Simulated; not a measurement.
# KZn4P3, RPBE: a self-consistent calculation at fixed positions

Program: an electronic-structure code (development build), plane waves with its own PAW datasets. The cell matches entry 4326070 of the Crystallography Open Database, at 1.044 times its volume per atom.

## Input

Lengths are in Å, energies in eV and positions fractional. Keys for the starting density, mixing and convergence are left out.

```yaml
crystal:
  lattice:
    - [4.103486, 0.0, 0.0]
    - [-2.051743, 3.553724, 0.0]
    - [0.0, -2.369146, 11.558281]
  atoms:
    - { symbol: K, position: [0.5, 0.0, 0.5] }
    - { symbol: Zn, position: [0.30324, 0.60648, 0.90972] }
    - { symbol: Zn, position: [0.69676, 0.39352, 0.09028] }
    - { symbol: Zn, position: [0.08656, 0.17312, 0.25968] }
    - { symbol: Zn, position: [0.91344, 0.82688, 0.74032] }
    - { symbol: P, position: [0.23407, 0.46814, 0.70221] }
    - { symbol: P, position: [0.76593, 0.53186, 0.29779] }
    - { symbol: P, position: [0.0, 0.0, 0.0] }
kpoints:
  mp_grid: { grid: [5, 5, 2], shift: [0.0, 0.0, 0.0] }
magnetization:
  spin_polarized: false
scf:
  occupations: { method: fermi_dirac, width: 0.0428 }
  lower_state_search: "off"
hamiltonian:
  pseudopotentials: { kind: paw }
  xc: rpbe
basis:
  ecutwfc: 420
```

## Result

- Free energy: -17119.1641 eV per cell, -2139.8955 eV per atom (its zero depends on the PAW datasets)
- Energy extrapolated to zero smearing: -17119.1641 eV per cell
- Valence electrons: 72
- k-points at the start of the run: 18
- Spin: not polarised

Electrons near each atom are the smooth valence density's integral over a sphere (radii in Å: K 1.40, Zn 1.40, P 1.39). The spheres may overlap, only waves up to 11 Å⁻¹ are summed, and the values aren't ionic charges.

| Atom | Electrons |
|---|---|
| K 1 | 7.88 |
| Zn 2 | 11.19 |
| Zn 3 | 11.19 |
| Zn 4 | 11.28 |
| Zn 5 | 11.28 |
| P 6 | 4.59 |
| P 7 | 4.59 |
| P 8 | 4.56 |

Long-wave Fourier components of the smooth valence density, as its integral over the cell times exp(-iG·r), in electrons:

| h k l | d, Å | Re | Im |
|---|---|---|---|
| 0 0 1 | 11.558 | 11.6 | 0.00 |
| 0 0 2 | 5.779 | -7.53 | 0.00 |
| 0 0 3 | 3.853 | 2.15 | 0.00 |
| 1 0 0 | 3.535 | 6.80 | 0.00 |
| 1 -1 0 | 3.535 | 6.80 | 0.00 |
| 0 1 -1 | 3.535 | 6.80 | 0.00 |
| 1 0 -1 | 3.481 | -2.43 | 0.00 |
| 1 -1 1 | 3.481 | -2.43 | 0.00 |
| 0 1 0 | 3.481 | -2.43 | 0.00 |
| 1 0 1 | 3.288 | 5.75 | 0.00 |
| 1 -1 -1 | 3.288 | 5.75 | 0.00 |
| 0 1 -2 | 3.288 | 5.75 | 0.00 |
| 1 0 -2 | 3.163 | -34.3 | 0.00 |
| 1 -1 2 | 3.163 | -34.3 | 0.00 |

This state isn't known to be the ground state.
